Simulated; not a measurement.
# Bi2FIO4, PBE: a self-consistent calculation at fixed positions

Program: an electronic-structure code (development build), plane waves with its own PAW datasets. The cell is a known structure type with other elements put in, at an estimated volume. It was generated, and needn't be a real material.

## Input

Lengths are in Å, energies in eV and positions fractional. Keys for the starting density, mixing and convergence are left out.

```yaml
crystal:
  lattice:
    - [3.715325, 0.0, 0.0]
    - [0.0, 3.715325, 0.0]
    - [0.0, 0.0, 9.105059]
  atoms:
    - { symbol: Bi, position: [0.5, 0.5, 0.7414] }
    - { symbol: Bi, position: [0.5, 0.5, 0.2586] }
    - { symbol: F, position: [0.0, 0.0, 0.0] }
    - { symbol: I, position: [0.0, 0.0, 0.5] }
    - { symbol: O, position: [0.5, 0.0, 0.858] }
    - { symbol: O, position: [0.0, 0.5, 0.858] }
    - { symbol: O, position: [0.5, 0.0, 0.142] }
    - { symbol: O, position: [0.0, 0.5, 0.142] }
kpoints:
  mp_grid: { grid: [5, 5, 2], shift: [0.5, 0.5, 0.5] }
magnetization:
  spin_polarized: false
scf:
  occupations: { method: cold, width: 0.1259 }
  lower_state_search: "off"
hamiltonian:
  pseudopotentials: { kind: paw }
  xc: pbe
basis:
  ecutwfc: 420
```

## Result

- Free energy: -35370.9184 eV per cell, -4421.3648 eV per atom (its zero depends on the PAW datasets)
- Energy extrapolated to zero smearing: -35370.9125 eV per cell
- Valence electrons: 78
- k-points at the start of the run: 6
- Spin: not polarised

Electrons near each atom are the smooth valence density's integral over a sphere (radii in Å: Bi 1.40, F 0.96, I 1.40, O 0.95). The spheres may overlap, only waves up to 11 Å⁻¹ are summed, and the values aren't ionic charges.

| Atom | Electrons |
|---|---|
| Bi 1 | 12.96 |
| Bi 2 | 12.96 |
| F 3 | 6.39 |
| I 4 | 15.14 |
| O 5 | 5.50 |
| O 6 | 5.50 |
| O 7 | 5.50 |
| O 8 | 5.50 |

Long-wave Fourier components of the smooth valence density, as its integral over the cell times exp(-iG·r), in electrons:

| h k l | d, Å | Re | Im |
|---|---|---|---|
| 0 0 1 | 9.105 | 4.13 | 0.00 |
| 0 0 2 | 4.553 | -6.45 | 0.00 |
| 0 1 0 | 3.715 | -1.12 | 0.00 |
| 1 0 0 | 3.715 | -1.12 | 0.00 |
| 0 1 1 | 3.440 | -4.44 | 0.00 |
| 0 1 -1 | 3.440 | -4.44 | 0.00 |
| 1 0 1 | 3.440 | -4.44 | 0.00 |
| 1 0 -1 | 3.440 | -4.44 | 0.00 |
| 0 0 3 | 3.035 | -17.9 | 0.00 |
| 0 1 2 | 2.878 | 29.9 | 0.00 |
| 0 1 -2 | 2.878 | 29.9 | 0.00 |
| 1 0 2 | 2.878 | 29.9 | 0.00 |
| 1 0 -2 | 2.878 | 29.9 | 0.00 |
| 1 1 0 | 2.627 | 11.3 | 0.00 |

This state isn't known to be the ground state.
